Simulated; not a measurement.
# Li2Y4O8, PBE: a self-consistent calculation at fixed positions

Program: an electronic-structure code (development build), plane waves with its own PAW datasets. The cell is a slab in vacuum. It was generated, and needn't be a real material.

## Input

Lengths are in Å, energies in eV and positions fractional. Keys for the starting density, mixing and convergence are left out.

```yaml
crystal:
  lattice:
    - [6.629953, 0.0, 0.0]
    - [3.29838, -5.729627, 0.0]
    - [0.0, 0.0, 15.77052]
  atoms:
    - { symbol: Li, position: [0.230654, 0.221189, 0.233009] }
    - { symbol: Li, position: [0.554597, 0.570581, 0.316153] }
    - { symbol: "Y", position: [0.730114, 0.721762, 0.104045] }
    - { symbol: "Y", position: [0.886014, 0.893876, 0.275333] }
    - { symbol: "Y", position: [0.227716, 0.726625, 0.105667] }
    - { symbol: "Y", position: [0.722889, 0.229798, 0.103219] }
    - { symbol: O, position: [0.409355, 0.420588, 0.023577] }
    - { symbol: O, position: [0.886041, 0.892181, 0.031631] }
    - { symbol: O, position: [0.856721, 0.40984, 0.027456] }
    - { symbol: O, position: [0.037652, 0.591085, 0.180363] }
    - { symbol: O, position: [0.567637, 0.555156, 0.171869] }
    - { symbol: O, position: [0.038686, 0.039035, 0.183812] }
    - { symbol: O, position: [0.416812, 0.849055, 0.023981] }
    - { symbol: O, position: [0.596736, 0.042091, 0.185767] }
kpoints:
  mp_grid: { grid: [3, 3, 1], shift: [0.5, 0.0, 0.0] }
magnetization:
  spin_polarized: false
scf:
  occupations: { method: fermi_dirac }
  lower_state_search: "off"
hamiltonian:
  pseudopotentials: { kind: paw }
  xc: pbe
basis:
  ecutwfc: 420
```

## Result

- Free energy: -20349.6778 eV per cell, -1453.5484 eV per atom (its zero depends on the PAW datasets)
- Energy extrapolated to zero smearing: -20349.3932 eV per cell
- Valence electrons: 98
- k-points at the start of the run: 5
- Spin: not polarised

Electrons near each atom are the smooth valence density's integral over a sphere (radii in Å: Li 1.40, Y 1.40, O 0.95). The spheres may overlap, only waves up to 11 Å⁻¹ are summed, and the values aren't ionic charges.

| Atom | Electrons |
|---|---|
| Li 1 | 2.47 |
| Li 2 | 2.30 |
| Y 3 | 9.38 |
| Y 4 | 8.99 |
| Y 5 | 9.28 |
| Y 6 | 9.32 |
| O 7 | 5.44 |
| O 8 | 5.59 |
| O 9 | 5.47 |
| O 10 | 5.67 |
| O 11 | 5.71 |
| O 12 | 5.67 |
| O 13 | 5.43 |
| O 14 | 5.67 |

Long-wave Fourier components of the smooth valence density, as its integral over the cell times exp(-iG·r), in electrons:

| h k l | d, Å | Re | Im |
|---|---|---|---|
| 0 0 1 | 15.771 | 56.8 | -60.6 |
| 0 0 2 | 7.885 | 1.06 | -49.0 |
| 1 0 0 | 5.746 | 2.47 | 17.6 |
| 1 1 0 | 5.731 | 13.2 | 9.38 |
| 0 1 0 | 5.730 | 2.09 | 16.8 |
| 1 0 1 | 5.399 | 9.19 | 3.84 |
| 1 0 -1 | 5.399 | -14.5 | 13.5 |
| 1 1 1 | 5.387 | 17.5 | -6.37 |
| 1 1 -1 | 5.387 | -0.43 | 8.30 |
| 0 1 1 | 5.385 | 7.44 | 3.68 |
| 0 1 -1 | 5.385 | -14.5 | 13.1 |
| 0 0 3 | 5.257 | -6.90 | -16.9 |
| 1 0 2 | 4.644 | 0.57 | -0.04 |
| 1 0 -2 | 4.644 | -15.7 | -1.44 |

This state isn't known to be the ground state.
